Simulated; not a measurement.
# Au3In3La3, a composed functional: a self-consistent calculation at fixed positions

Program: an electronic-structure code (development build), plane waves with its own PAW datasets. The cell is a slab in vacuum. It was generated, and needn't be a real material.

## Input

Lengths are in Å, energies in eV and positions fractional. Keys for the starting density, mixing and convergence are left out.

```yaml
crystal:
  lattice:
    - [7.860486, 0.0, 0.0]
    - [-0.032898, 4.387289, 0.0]
    - [0.0, 0.0, 22.14444559]
  atoms:
    - { symbol: Au, position: [0.939039, 0.500895, 0.38384343] }
    - { symbol: In, position: [0.816609, 0.992275, 0.46122424] }
    - { symbol: In, position: [0.294794, 0.003294, 0.61615657] }
    - { symbol: In, position: [0.184828, 0.007544, 0.38631162] }
    - { symbol: Au, position: [0.42884, 0.002076, 0.48501904] }
    - { symbol: Au, position: [0.927674, 0.998678, 0.5905205] }
    - { symbol: La, position: [0.639758, 0.508411, 0.56578942] }
    - { symbol: La, position: [0.140349, 0.489641, 0.51293321] }
    - { symbol: La, position: [0.520069, 0.49953, 0.38480357] }
kpoints:
  mp_grid: { grid: [3, 4, 1], shift: [0.0, 0.0, 0.0] }
magnetization:
  spin_polarized: false
scf:
  occupations: { method: fermi_dirac, width: 0.0163 }
  lower_state_search: "off"
hamiltonian:
  pseudopotentials: { kind: paw }
  xc: { exchange: { rpw86: 0.68, rpbe: 0.32 }, correlation: lyp }
efield:
  axis: 3
  dipole_correction: true
  amplitude: -0.229
basis:
  ecutwfc: 420
```

## Result

- Free energy: -75333.5013 eV per cell, -8370.3890 eV per atom (its zero depends on the PAW datasets)
- Energy extrapolated to zero smearing: -75333.4943 eV per cell
- Valence electrons: 129
- k-points at the start of the run: 7
- Spin: not polarised

Electrons near each atom are the smooth valence density's integral over a sphere (radii in Å: Au 1.40, In 1.40, La 1.40). The spheres may overlap, only waves up to 11 Å⁻¹ are summed, and the values aren't ionic charges.

| Atom | Electrons |
|---|---|
| Au 1 | 17.79 |
| In 2 | 11.51 |
| In 3 | 11.41 |
| In 4 | 11.47 |
| Au 5 | 17.91 |
| Au 6 | 17.82 |
| La 7 | 8.15 |
| La 8 | 8.20 |
| La 9 | 8.15 |

Long-wave Fourier components of the smooth valence density, as its integral over the cell times exp(-iG·r), in electrons:

| h k l | d, Å | Re | Im |
|---|---|---|---|
| 0 0 1 | 22.144 | -109 | -8.96 |
| 0 0 2 | 11.072 | 59.6 | 11.7 |
| 1 0 0 | 7.860 | 13.6 | -3.69 |
| 1 0 1 | 7.407 | -8.02 | -1.19 |
| 1 0 -1 | 7.407 | -10.2 | 5.37 |
| 0 0 3 | 7.381 | -6.51 | -6.79 |
| 1 0 2 | 6.409 | -3.06 | 4.74 |
| 1 0 -2 | 6.409 | -1.26 | -2.25 |
| 0 0 4 | 5.536 | -26.9 | -1.37 |
| 1 0 3 | 5.381 | 14.3 | -2.86 |
| 1 0 -3 | 5.381 | 15.6 | -3.39 |
| 1 0 4 | 4.526 | -21.1 | -4.96 |
| 1 0 -4 | 4.526 | -25.8 | 7.29 |
| 0 0 5 | 4.429 | 31.2 | 6.26 |

This state isn't known to be the ground state.
